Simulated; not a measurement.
# K2Al2F8, a composed functional: a self-consistent calculation at fixed positions

Program: an electronic-structure code (development build), plane waves with its own PAW datasets. The cell is strained, with displaced atoms. It was generated, and needn't be a real material.

## Input

Lengths are in Å, energies in eV and positions fractional. Keys for the starting density, mixing and convergence are left out.

```yaml
crystal:
  lattice:
    - [5.097036, -0.000507, -0.007422]
    - [-0.000507, 5.119806, -0.006098]
    - [-0.009062, -0.007445, 6.241077]
  atoms:
    - { symbol: K, position: [0.997428, 0.502072, 0.499284] }
    - { symbol: K, position: [0.50204, 0.998491, 0.498123] }
    - { symbol: Al, position: [0.005073, 0.000758, 0.996081] }
    - { symbol: Al, position: [0.499092, 0.50423, 0.995715] }
    - { symbol: F, position: [0.002999, 0.00344, 0.285675] }
    - { symbol: F, position: [0.495465, 0.500705, 0.713581] }
    - { symbol: F, position: [0.995457, 0.999356, 0.715894] }
    - { symbol: F, position: [0.503416, 0.502689, 0.285203] }
    - { symbol: F, position: [0.297608, 0.79623, 0.007114] }
    - { symbol: F, position: [0.211764, 0.29402, 0.002126] }
    - { symbol: F, position: [0.700956, 0.20162, 9.6e-05] }
    - { symbol: F, position: [0.787986, 0.708902, 0.002728] }
kpoints:
  mp_grid: { grid: [4, 4, 3], shift: [0.0, 0.5, 0.5] }
magnetization:
  spin_polarized: false
scf:
  occupations: { method: fermi_dirac, width: 0.0308 }
  lower_state_search: "off"
hamiltonian:
  pseudopotentials: { kind: paw }
  xc: { exchange: { rpbe: 0.35, slater: 0.65 }, correlation: pbe }
basis:
  ecutwfc: 420
```

## Result

- Free energy: -10391.4972 eV per cell, -865.9581 eV per atom (its zero depends on the PAW datasets)
- Energy extrapolated to zero smearing: -10391.4972 eV per cell
- Valence electrons: 80
- k-points at the start of the run: 24
- Spin: not polarised

Electrons near each atom are the smooth valence density's integral over a sphere (radii in Å: K 1.40, Al 1.40, F 0.96). The spheres may overlap, only waves up to 11 Å⁻¹ are summed, and the values aren't ionic charges.

| Atom | Electrons |
|---|---|
| K 1 | 7.80 |
| K 2 | 7.80 |
| Al 3 | 4.51 |
| Al 4 | 4.67 |
| F 5 | 6.73 |
| F 6 | 6.74 |
| F 7 | 6.74 |
| F 8 | 6.73 |
| F 9 | 6.79 |
| F 10 | 6.79 |
| F 11 | 6.77 |
| F 12 | 6.79 |

Long-wave Fourier components of the smooth valence density, as the integral over the cell of the density times exp(-iG·r), in electrons:

| h k l | d, Å | Re | Im |
|---|---|---|---|
| 0 0 1 | 6.241 | 9.41 | -0.57 |
| 0 1 0 | 5.120 | 0.37 | 0.26 |
| 1 0 0 | 5.097 | -0.82 | 0.17 |
| 0 1 -1 | 3.963 | 0.22 | -0.03 |
| 0 1 1 | 3.954 | 0.62 | -0.14 |
| 1 0 -1 | 3.953 | -0.47 | -0.31 |
| 1 0 1 | 3.942 | -0.91 | -0.10 |
| 1 -1 0 | 3.612 | 12.3 | 0.43 |
| 1 1 0 | 3.612 | 11.7 | 0.04 |
| 1 1 -1 | 3.131 | 5.34 | 0.13 |
| 1 -1 -1 | 3.127 | 5.33 | -0.11 |
| 1 -1 1 | 3.126 | 4.66 | 0.30 |
| 1 1 1 | 3.121 | 3.54 | 0.27 |
| 0 0 2 | 3.120 | 13.3 | -0.58 |

This state isn't known to be the ground state.
